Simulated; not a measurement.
# Bi2Se4Al2, PBE: a self-consistent calculation at fixed positions

Program: an electronic-structure code (development build), plane waves with its own PAW datasets. The cell is a known structure type with other elements put in, then strained and with its atoms displaced. It was generated, and needn't be a real material.

## Input

Lengths are in Å, energies in eV and positions fractional. Keys for the starting density, mixing and convergence are left out.

```yaml
crystal:
  lattice:
    - [0.073412, -0.020168, 6.418177]
    - [4.116284, -4.058489, 3.269239]
    - [4.099507, 4.115123, -3.174865]
  atoms:
    - { symbol: Bi, position: [0.160789, 0.047074, 0.950474] }
    - { symbol: Bi, position: [0.739588, 0.013056, 0.982723] }
    - { symbol: Se, position: [0.680204, 0.515486, 0.827265] }
    - { symbol: Se, position: [0.183683, 0.170786, 0.490476] }
    - { symbol: Se, position: [0.299229, 0.499649, 0.147488] }
    - { symbol: Se, position: [0.843626, 0.814327, 0.502383] }
    - { symbol: Al, position: [0.77717, 0.44103, 0.457336] }
    - { symbol: Al, position: [0.203839, 0.498014, 0.527792] }
kpoints:
  mp_grid: { grid: [4, 3, 3], shift: [0.5, 0.5, 0.5] }
magnetization:
  spin_polarized: false
scf:
  occupations: { method: fermi_dirac }
  lower_state_search: "off"
hamiltonian:
  pseudopotentials: { kind: paw }
  xc: pbe
basis:
  ecutwfc: 420
```

## Result

- Free energy: -47745.6893 eV per cell, -5968.2112 eV per atom (its zero depends on the PAW datasets)
- Energy extrapolated to zero smearing: -47745.6278 eV per cell
- Valence electrons: 100
- k-points at the start of the run: 18
- Spin: not polarised

Electrons near each atom are the smooth valence density's integral over a sphere (radii in Å: Bi 1.40, Se 1.40, Al 1.40). The spheres may overlap, only waves up to 11 Å⁻¹ are summed, and the values aren't ionic charges.

| Atom | Electrons |
|---|---|
| Bi 1 | 12.69 |
| Bi 2 | 12.68 |
| Se 3 | 14.89 |
| Se 4 | 15.25 |
| Se 5 | 14.85 |
| Se 6 | 15.11 |
| Al 7 | 2.10 |
| Al 8 | 2.43 |

Long-wave Fourier components of the smooth valence density, as its integral over the cell times exp(-iG·r), in electrons:

| h k l | d, Å | Re | Im |
|---|---|---|---|
| 0 0 1 | 5.827 | 7.03 | 5.45 |
| 0 1 0 | 5.746 | 4.29 | -3.27 |
| 1 1 0 | 5.114 | -4.14 | 1.21 |
| 1 1 -1 | 5.059 | 1.17 | 0.17 |
| 1 0 0 | 5.026 | 9.29 | 0.01 |
| 1 0 -1 | 5.001 | 5.93 | 1.43 |
| 0 1 1 | 4.107 | -4.09 | -0.41 |
| 0 1 -1 | 4.076 | -2.01 | -6.17 |
| 1 1 1 | 3.223 | 38.3 | 3.18 |
| 2 1 -1 | 3.208 | 27.5 | -7.17 |
| 1 2 0 | 3.203 | -28.1 | -0.06 |
| 1 0 1 | 3.193 | -28.8 | 0.48 |
| 1 2 -1 | 3.182 | 35.9 | -1.73 |
| 1 1 -2 | 3.181 | -38.1 | 4.59 |

This state isn't known to be the ground state.
